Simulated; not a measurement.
# Au12In4, PBE: a self-consistent calculation at fixed positions

Program: an electronic-structure code (development build), plane waves with its own PAW datasets. The cell is strained, with displaced atoms. It was generated, and needn't be a real material.

## Input

Lengths are in Å, energies in eV and positions fractional. Keys for the starting density, mixing and convergence are left out.

```yaml
crystal:
  lattice:
    - [5.988402, 4.860853, -0.006539]
    - [-5.974767, 4.844005, 0.002894]
    - [-0.004157, -0.001985, 5.29449]
  atoms:
    - { symbol: Au, position: [0.244381, 0.25198, 0.666922] }
    - { symbol: Au, position: [0.760531, 0.755104, 0.66144] }
    - { symbol: Au, position: [0.74194, 0.252384, 0.330811] }
    - { symbol: Au, position: [0.257192, 0.744614, 0.327358] }
    - { symbol: In, position: [0.004511, 0.994486, 0.321471] }
    - { symbol: In, position: [0.502168, 0.49682, 0.33659] }
    - { symbol: In, position: [0.496367, 0.992216, 0.664201] }
    - { symbol: In, position: [0.009752, 0.501768, 0.675979] }
    - { symbol: Au, position: [0.613186, 0.3755, 0.837224] }
    - { symbol: Au, position: [0.120725, 0.875611, 0.818611] }
    - { symbol: Au, position: [0.87554, 0.124084, 0.82938] }
    - { symbol: Au, position: [0.381812, 0.627506, 0.827281] }
    - { symbol: Au, position: [0.125863, 0.368463, 0.156336] }
    - { symbol: Au, position: [0.618395, 0.86928, 0.162682] }
    - { symbol: Au, position: [0.377555, 0.12389, 0.167692] }
    - { symbol: Au, position: [0.871993, 0.620991, 0.169523] }
kpoints:
  mp_grid: { grid: [3, 3, 4], shift: [0.5, 0.5, 0.5] }
magnetization:
  spin_polarized: false
scf:
  occupations: { method: fermi_dirac }
  lower_state_search: "off"
hamiltonian:
  pseudopotentials: { kind: paw }
  xc: pbe
basis:
  ecutwfc: 420
```

## Result

- Free energy: -180185.1683 eV per cell, -11261.5730 eV per atom (its zero depends on the PAW datasets)
- Energy extrapolated to zero smearing: -180185.0765 eV per cell
- Valence electrons: 280
- k-points at the start of the run: 18
- Spin: not polarised

Electrons near each atom are the smooth valence density's integral over a sphere (radii in Å: Au 1.40, In 1.40). The spheres may overlap, only waves up to 11 Å⁻¹ are summed, and the values aren't ionic charges.

| Atom | Electrons |
|---|---|
| Au 1 | 17.80 |
| Au 2 | 17.79 |
| Au 3 | 17.77 |
| Au 4 | 17.79 |
| In 5 | 11.40 |
| In 6 | 11.42 |
| In 7 | 11.40 |
| In 8 | 11.40 |
| Au 9 | 17.78 |
| Au 10 | 17.80 |
| Au 11 | 17.78 |
| Au 12 | 17.81 |
| Au 13 | 17.78 |
| Au 14 | 17.79 |
| Au 15 | 17.79 |
| Au 16 | 17.78 |

Long-wave Fourier components of the smooth valence density, as its integral over the cell times exp(-iG·r), in electrons:

| h k l | d, Å | Re | Im |
|---|---|---|---|
| 1 0 0 | 7.547 | -1.95 | -1.45 |
| 0 1 0 | 7.526 | -0.41 | 0.82 |
| 1 -1 0 | 5.982 | 2.64 | 0.26 |
| 0 0 1 | 5.295 | 11.3 | 0.81 |
| 1 1 0 | 4.852 | 0.12 | -0.03 |
| 1 0 -1 | 4.338 | -1.86 | -2.82 |
| 0 1 1 | 4.331 | -1.48 | -1.40 |
| 1 0 1 | 4.331 | 1.32 | 3.39 |
| 0 1 -1 | 4.330 | -0.08 | -2.97 |
| 1 -1 -1 | 3.968 | 2.45 | -17.3 |
| 1 -1 1 | 3.961 | -2.16 | 20.2 |
| 2 0 0 | 3.774 | -14.5 | -0.59 |
| 0 2 0 | 3.763 | -21.0 | 2.31 |
| 2 -1 0 | 3.692 | 5.71 | 0.35 |

This state isn't known to be the ground state.
